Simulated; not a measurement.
# Na8N8Hf, a composed functional: a self-consistent calculation at fixed positions

Program: an electronic-structure code (development build), plane waves with its own PAW datasets. The cell is a crystal's, with a point defect. It was generated, and needn't be a real material.

## Input

Lengths are in Å, energies in eV and positions fractional. Keys for the starting density, mixing and convergence are left out.

```yaml
crystal:
  lattice:
    - [2.082372, 3.278882, 8.602577]
    - [6.67666, -3.501911, 2.844508]
    - [2.207523, 3.384597, -2.941848]
  atoms:
    - { symbol: Na, position: [0.12519, 0.89299, 0.248481] }
    - { symbol: Na, position: [0.132539, 0.368057, 0.74444] }
    - { symbol: Na, position: [0.624209, 0.375846, 0.238734] }
    - { symbol: Na, position: [0.626691, 0.870555, 0.730781] }
    - { symbol: Na, position: [0.383616, 0.619073, 0.74622] }
    - { symbol: Na, position: [0.369768, 0.132639, 0.26065] }
    - { symbol: Na, position: [0.890937, 0.122441, 0.762704] }
    - { symbol: Na, position: [0.891614, 0.611918, 0.26335] }
    - { symbol: "N", position: [0.1933, 0.995325, 0.808338] }
    - { symbol: "N", position: [0.195114, 0.497859, 0.291313] }
    - { symbol: "N", position: [0.691747, 0.502048, 0.823911] }
    - { symbol: "N", position: [0.693551, 0.011575, 0.302202] }
    - { symbol: "N", position: [0.292327, 0.998846, 0.704989] }
    - { symbol: "N", position: [0.315705, 0.506301, 0.202574] }
    - { symbol: "N", position: [0.806615, 0.498678, 0.692863] }
    - { symbol: "N", position: [0.806055, 0.990615, 0.179728] }
    - { symbol: Hf, position: [0.055895, 0.254463, 0.240964] }
kpoints:
  mp_grid: { grid: [2, 3, 4], shift: [0.5, 0.0, 0.0] }
magnetization:
  spin_polarized: false
scf:
  occupations: { method: fermi_dirac, width: 0.0302 }
  lower_state_search: "off"
hamiltonian:
  pseudopotentials: { kind: paw }
  xc: { exchange: b88, correlation: pbe }
basis:
  ecutwfc: 420
```

## Result

- Free energy: -30734.0137 eV per cell, -1807.8832 eV per atom (its zero depends on the PAW datasets)
- Energy extrapolated to zero smearing: -30733.9896 eV per cell
- Valence electrons: 138
- k-points at the start of the run: 12
- Spin: not polarised

Electrons near each atom are the smooth valence density's integral over a sphere (radii in Å: Na 1.40, N 1.02, Hf 1.40). The spheres may overlap, only waves up to 11 Å⁻¹ are summed, and the values aren't ionic charges.

| Atom | Electrons |
|---|---|
| Na 1 | 8.30 |
| Na 2 | 8.42 |
| Na 3 | 8.17 |
| Na 4 | 8.13 |
| Na 5 | 8.15 |
| Na 6 | 8.29 |
| Na 7 | 8.27 |
| Na 8 | 8.28 |
| N 9 | 5.46 |
| N 10 | 5.00 |
| N 11 | 4.92 |
| N 12 | 5.12 |
| N 13 | 5.46 |
| N 14 | 5.02 |
| N 15 | 4.88 |
| N 16 | 5.09 |
| Hf 17 | 23.97 |

Long-wave Fourier components of the smooth valence density, as its integral over the cell times exp(-iG·r), in electrons:

| h k l | d, Å | Re | Im |
|---|---|---|---|
| 1 0 0 | 8.704 | 24.0 | -9.89 |
| 0 1 0 | 7.519 | -1.09 | -25.7 |
| 1 1 0 | 6.964 | -7.85 | -23.9 |
| 1 -1 0 | 4.929 | 10.1 | 20.7 |
| 0 0 1 | 4.881 | 1.30 | -22.3 |
| 1 0 -1 | 4.600 | 9.23 | 20.4 |
| 2 1 0 | 4.474 | -15.9 | -17.1 |
| 1 1 -1 | 4.434 | -3.34 | -9.13 |
| 2 0 0 | 4.352 | -6.66 | -14.1 |
| 0 1 -1 | 4.232 | 22.0 | -3.22 |
| 1 0 1 | 3.982 | -5.77 | -18.5 |
| 1 2 0 | 3.971 | -17.1 | 7.47 |
| 0 1 1 | 3.970 | -21.3 | -1.03 |
| 0 2 0 | 3.760 | 13.4 | 0.93 |

This state isn't known to be the ground state.
